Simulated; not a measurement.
# CoCl2, PBE: a self-consistent calculation at fixed positions

Program: an electronic-structure code (development build), plane waves with its own PAW datasets. The cell is a known structure type with other elements put in, then strained and with its atoms displaced. It was generated, and needn't be a real material.

## Input

Lengths are in Å, energies in eV and positions fractional. Keys for the starting density, mixing and convergence are left out.

```yaml
crystal:
  lattice:
    - [3.50551, -0.03607, -0.024746]
    - [-1.783993, 3.116166, 0.052573]
    - [-0.040807, 0.076544, 5.867494]
  atoms:
    - { symbol: Co, position: [0.959795, 0.991881, 0.005354] }
    - { symbol: Cl, position: [0.669669, 0.354754, 0.21912] }
    - { symbol: Cl, position: [0.322254, 0.680707, 0.775255] }
kpoints:
  mp_grid: { grid: [6, 6, 3], shift: [0.0, 0.5, 0.5] }
magnetization:
  spin_polarized: false
scf:
  occupations: { method: fermi_dirac }
  lower_state_search: "off"
hamiltonian:
  pseudopotentials: { kind: paw }
  xc: pbe
basis:
  ecutwfc: 420
```

## Result

- Free energy: -7286.1966 eV per cell, -2428.7322 eV per atom (its zero depends on the PAW datasets)
- Energy extrapolated to zero smearing: -7286.1026 eV per cell
- Valence electrons: 31
- k-points at the start of the run: 54
- Spin: not polarised

Electrons near each atom are the smooth valence density's integral over a sphere (radii in Å: Co 1.39, Cl 1.28). The spheres may overlap, only waves up to 11 Å⁻¹ are summed, and the values aren't ionic charges.

| Atom | Electrons |
|---|---|
| Co 1 | 16.41 |
| Cl 2 | 6.21 |
| Cl 3 | 6.19 |

Long-wave Fourier components of the smooth valence density, as its integral over the cell times exp(-iG·r), in electrons:

| h k l | d, Å | Re | Im |
|---|---|---|---|
| 0 0 1 | 5.866 | 17.5 | -0.47 |
| 0 1 0 | 3.097 | 8.96 | 1.08 |
| 1 -1 0 | 3.077 | 8.74 | 2.03 |
| 1 0 0 | 3.024 | 8.94 | 3.07 |
| 0 0 2 | 2.933 | 6.14 | -1.06 |
| 0 1 1 | 2.768 | 6.31 | 0.77 |
| 1 -1 -1 | 2.753 | 16.1 | 3.34 |
| 0 1 -1 | 2.710 | 16.2 | 0.45 |
| 1 -1 1 | 2.697 | 6.26 | 1.14 |
| 1 0 1 | 2.689 | 16.1 | 2.77 |
| 1 0 -1 | 2.687 | 5.76 | 3.33 |
| 0 1 2 | 2.157 | 10.8 | -0.21 |
| 1 -1 -2 | 2.150 | 12.5 | 2.99 |
| 1 0 2 | 2.106 | 12.3 | 2.01 |

This state isn't known to be the ground state.
